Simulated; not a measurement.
# TaF3, PBE +U with spin-orbit coupling: a self-consistent calculation at fixed positions

Program: an electronic-structure code (development build), plane waves with its own PAW datasets. The cell is strained, with displaced atoms. It was generated, and needn't be a real material.

## Input

Lengths are in Å, energies in eV and positions fractional. Keys for the starting density, mixing and convergence are left out.

```yaml
crystal:
  lattice:
    - [3.943556, -0.002945, -0.004787]
    - [-0.002945, 3.931605, -0.01742]
    - [-0.004787, -0.01742, 3.897997]
  atoms:
    - { symbol: Ta, position: [0.019612, 0.012886, 0.985844] }
    - { symbol: F, position: [0.513091, 0.995084, 0.001318] }
    - { symbol: F, position: [0.009955, 0.501005, 0.006513] }
    - { symbol: F, position: [0.009708, 0.979148, 0.51224] }
kpoints:
  mp_grid: { grid: [5, 5, 5], shift: [0.5, 0.5, 0.0] }
magnetization:
  noncollinear: true
  spin_orbit: true
scf:
  occupations: { method: gaussian, width: 0.019 }
hamiltonian:
  pseudopotentials: { kind: paw_fr }
  xc: pbe
  hubbard:
    projectors: all-electron-ortho-atomic
    sites: [{ species: Ta, l: d, u_eff: 6.08 }]
basis:
  ecutwfc: 420
```

## Result

- Free energy: -12375.5704 eV per cell, -3093.8926 eV per atom (its zero depends on the PAW datasets)
- Energy extrapolated to zero smearing: -12375.5704 eV per cell
- Valence electrons: 34
- k-points at the start of the run: 63
- Spin: spinor wavefunctions, with every site's spin moment under 0.01 μB

Electrons near each atom are the smooth valence density's integral over a sphere (radii in Å: Ta 1.40, F 0.96). The spheres may overlap, only waves up to 11 Å⁻¹ are summed, and the values aren't ionic charges.

| Atom | Electrons |
|---|---|
| Ta 1 | 12.11 |
| F 2 | 6.87 |
| F 3 | 6.88 |
| F 4 | 6.90 |

Eigenvalues of the Hubbard occupation matrices (spin and orbital together):

- Ta 1 5d: 0.11 0.11 0.11 0.11 0.20 0.20 0.21 0.21 0.99 0.99

Long-wave Fourier components of the smooth valence density, as its integral over the cell times exp(-iG·r), in electrons:

| h k l | d, Å | Re | Im |
|---|---|---|---|
| 1 0 0 | 3.943 | 14.4 | -1.27 |
| 0 1 0 | 3.932 | 14.4 | 0.36 |
| 0 0 1 | 3.898 | 14.5 | 0.91 |
| 1 -1 0 | 2.786 | 0.68 | -0.36 |
| 1 1 0 | 2.782 | 0.61 | -0.23 |
| 0 1 -1 | 2.780 | 0.75 | -2.11 |
| 1 0 -1 | 2.776 | 0.62 | -1.09 |
| 1 0 1 | 2.769 | 0.80 | 0.46 |
| 0 1 1 | 2.756 | 0.81 | 0.13 |
| 1 1 -1 | 2.273 | -9.26 | -1.68 |
| 1 -1 1 | 2.272 | -8.89 | 2.43 |
| 1 -1 -1 | 2.262 | -9.03 | 0.46 |
| 1 1 1 | 2.256 | -9.02 | 0.28 |
| 2 0 0 | 1.972 | 15.1 | -2.45 |

A later search on this cell and these settings reached a lower state, so the state above isn't the ground state.
